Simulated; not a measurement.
# Cs3Cd3Ce3, r2SCAN: a self-consistent calculation at fixed positions

Program: an electronic-structure code (development build), plane waves with its own PAW datasets. The cell is a known structure type with other elements put in, at an estimated volume. It was generated, and needn't be a real material.

## Input

Lengths are in Å, energies in eV and positions fractional. Keys for the starting density, mixing and convergence are left out.

```yaml
crystal:
  lattice:
    - [8.82304876, 0.0, 0.0]
    - [-4.41152438, 7.64098466, 0.0]
    - [0.0, 0.0, 4.62063111]
  atoms:
    - { symbol: Cs, position: [0.0, 0.0, 0.0] }
    - { symbol: Cd, position: [0.7487, 0.0, 0.5] }
    - { symbol: Cd, position: [0.2513, 0.2513, 0.5] }
    - { symbol: Cd, position: [0.0, 0.7487, 0.5] }
    - { symbol: Cs, position: [0.3333, 0.6667, 0.5] }
    - { symbol: Cs, position: [0.6667, 0.3333, 0.5] }
    - { symbol: Ce, position: [0.40834, 0.0, 0.0] }
    - { symbol: Ce, position: [0.59166, 0.59166, 0.0] }
    - { symbol: Ce, position: [0.0, 0.40834, 0.0] }
kpoints:
  mp_grid: { grid: [3, 3, 4], shift: [0.0, 0.0, 0.5] }
magnetization:
  spin_polarized: false
scf:
  occupations: { method: fermi_dirac, width: 0.0243 }
hamiltonian:
  pseudopotentials: { kind: paw }
  xc: r2scan
basis:
  ecutwfc: 500
```

## Result

- Free energy: -61623.9931 eV per cell, -6847.1103 eV per atom (its zero depends on the PAW datasets)
- Energy extrapolated to zero smearing: -61623.9455 eV per cell
- Valence electrons: 123
- k-points at the start of the run: 8
- Spin: not polarised

Electrons near each atom are the smooth valence density's integral over a sphere (radii in Å: Cs 1.40, Cd 1.40, Ce 1.40). The spheres may overlap, only waves up to 11 Å⁻¹ are summed, and the values aren't ionic charges.

| Atom | Electrons |
|---|---|
| Cs 1 | 6.79 |
| Cd 2 | 18.73 |
| Cd 3 | 18.73 |
| Cd 4 | 18.73 |
| Cs 5 | 6.77 |
| Cs 6 | 6.77 |
| Ce 7 | 9.27 |
| Ce 8 | 9.27 |
| Ce 9 | 9.27 |

Long-wave Fourier components of the smooth valence density, as its integral over the cell times exp(-iG·r), in electrons:

| h k l | d, Å | Re | Im |
|---|---|---|---|
| 0 1 0 | 7.641 | 11.5 | 0.00 |
| 1 0 0 | 7.641 | 11.5 | 0.00 |
| 1 -1 0 | 7.641 | 11.5 | 0.00 |
| 0 0 1 | 4.621 | -32.6 | 0.00 |
| 1 1 0 | 4.412 | -10.7 | 18.6 |
| 1 -2 0 | 4.412 | -10.7 | 18.6 |
| 2 -1 0 | 4.412 | -10.7 | -18.6 |
| 0 1 1 | 3.954 | -10.9 | 0.00 |
| 0 1 -1 | 3.954 | -10.9 | 0.00 |
| 1 0 1 | 3.954 | -10.9 | 0.00 |
| 1 0 -1 | 3.954 | -10.9 | 0.00 |
| 1 -1 1 | 3.954 | -10.9 | 0.00 |
| 1 -1 -1 | 3.954 | -10.9 | 0.00 |
| 0 2 0 | 3.821 | -4.13 | 0.01 |

This state isn't known to be the ground state.
